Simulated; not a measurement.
# N4S4Sr2C4Ge, PBE: a self-consistent calculation at fixed positions

Program: an electronic-structure code (development build), plane waves with its own PAW datasets. The cell is a crystal's, with a point defect. It was generated, and needn't be a real material.

## Input

Lengths are in Å, energies in eV and positions fractional. Keys for the starting density, mixing and convergence are left out.

```yaml
crystal:
  lattice:
    - [5.203957, 3.376476, -0.038908]
    - [5.247509, -3.441221, 0.013615]
    - [0.216718, 0.06371, -8.339452]
  atoms:
    - { symbol: "N", position: [0.721193, 0.162891, 0.448419] }
    - { symbol: "N", position: [0.84326, 0.272133, 0.050183] }
    - { symbol: "N", position: [0.268503, 0.839752, 0.551782] }
    - { symbol: "N", position: [0.182798, 0.721557, 0.957639] }
    - { symbol: S, position: [0.254521, 0.332224, 0.328077] }
    - { symbol: S, position: [0.64493, 0.770529, 0.174876] }
    - { symbol: S, position: [0.752477, 0.652688, 0.680572] }
    - { symbol: S, position: [0.353832, 0.24108, 0.823982] }
    - { symbol: Sr, position: [0.094487, 0.903262, 0.250482] }
    - { symbol: Sr, position: [0.900432, 0.08737, 0.747521] }
    - { symbol: C, position: [0.504639, 0.247112, 0.406974] }
    - { symbol: C, position: [0.758108, 0.481874, 0.111941] }
    - { symbol: C, position: [0.474695, 0.762842, 0.591] }
    - { symbol: C, position: [0.240875, 0.515671, 0.898479] }
    - { symbol: Ge, position: [0.364762, 0.520347, 0.523211] }
kpoints:
  mp_grid: { grid: [3, 3, 2], shift: [0.5, 0.5, 0.5] }
magnetization:
  spin_polarized: false
scf:
  occupations: { method: fermi_dirac }
  lower_state_search: "off"
hamiltonian:
  pseudopotentials: { kind: paw }
  xc: pbe
basis:
  ecutwfc: 420
```

## Result

- Free energy: -17528.4898 eV per cell, -1168.5660 eV per atom (its zero depends on the PAW datasets)
- Energy extrapolated to zero smearing: -17528.4399 eV per cell
- Valence electrons: 94
- k-points at the start of the run: 9
- Spin: not polarised

Electrons near each atom are the smooth valence density's integral over a sphere (radii in Å: N 1.02, S 1.32, Sr 1.40, C 1.06, Ge 1.40). The spheres may overlap, only waves up to 11 Å⁻¹ are summed, and the values aren't ionic charges.

| Atom | Electrons |
|---|---|
| N 1 | 5.10 |
| N 2 | 5.00 |
| N 3 | 5.41 |
| N 4 | 5.04 |
| S 5 | 5.87 |
| S 6 | 5.44 |
| S 7 | 5.41 |
| S 8 | 5.52 |
| Sr 9 | 7.98 |
| Sr 10 | 7.95 |
| C 11 | 4.82 |
| C 12 | 4.20 |
| C 13 | 4.68 |
| C 14 | 4.32 |
| Ge 15 | 13.83 |

Long-wave Fourier components of the smooth valence density, as its integral over the cell times exp(-iG·r), in electrons:

| h k l | d, Å | Re | Im |
|---|---|---|---|
| 0 0 1 | 8.338 | -13.5 | 1.66 |
| 0 1 0 | 5.743 | -6.70 | 1.56 |
| 1 0 0 | 5.675 | -4.82 | -9.74 |
| 1 1 0 | 5.223 | 22.5 | 8.44 |
| 1 0 1 | 4.755 | 16.5 | 7.45 |
| 0 1 1 | 4.736 | 2.98 | -3.03 |
| 0 1 -1 | 4.724 | 3.37 | 0.85 |
| 1 0 -1 | 4.631 | 14.7 | 9.82 |
| 1 1 1 | 4.484 | -10.0 | -6.54 |
| 1 1 -1 | 4.371 | -6.75 | -9.24 |
| 0 0 2 | 4.169 | 6.34 | -3.69 |
| 1 -1 0 | 3.408 | 4.59 | 8.65 |
| 1 0 2 | 3.406 | -2.36 | -7.58 |
| 0 1 2 | 3.378 | -2.43 | 3.77 |

This state isn't known to be the ground state.
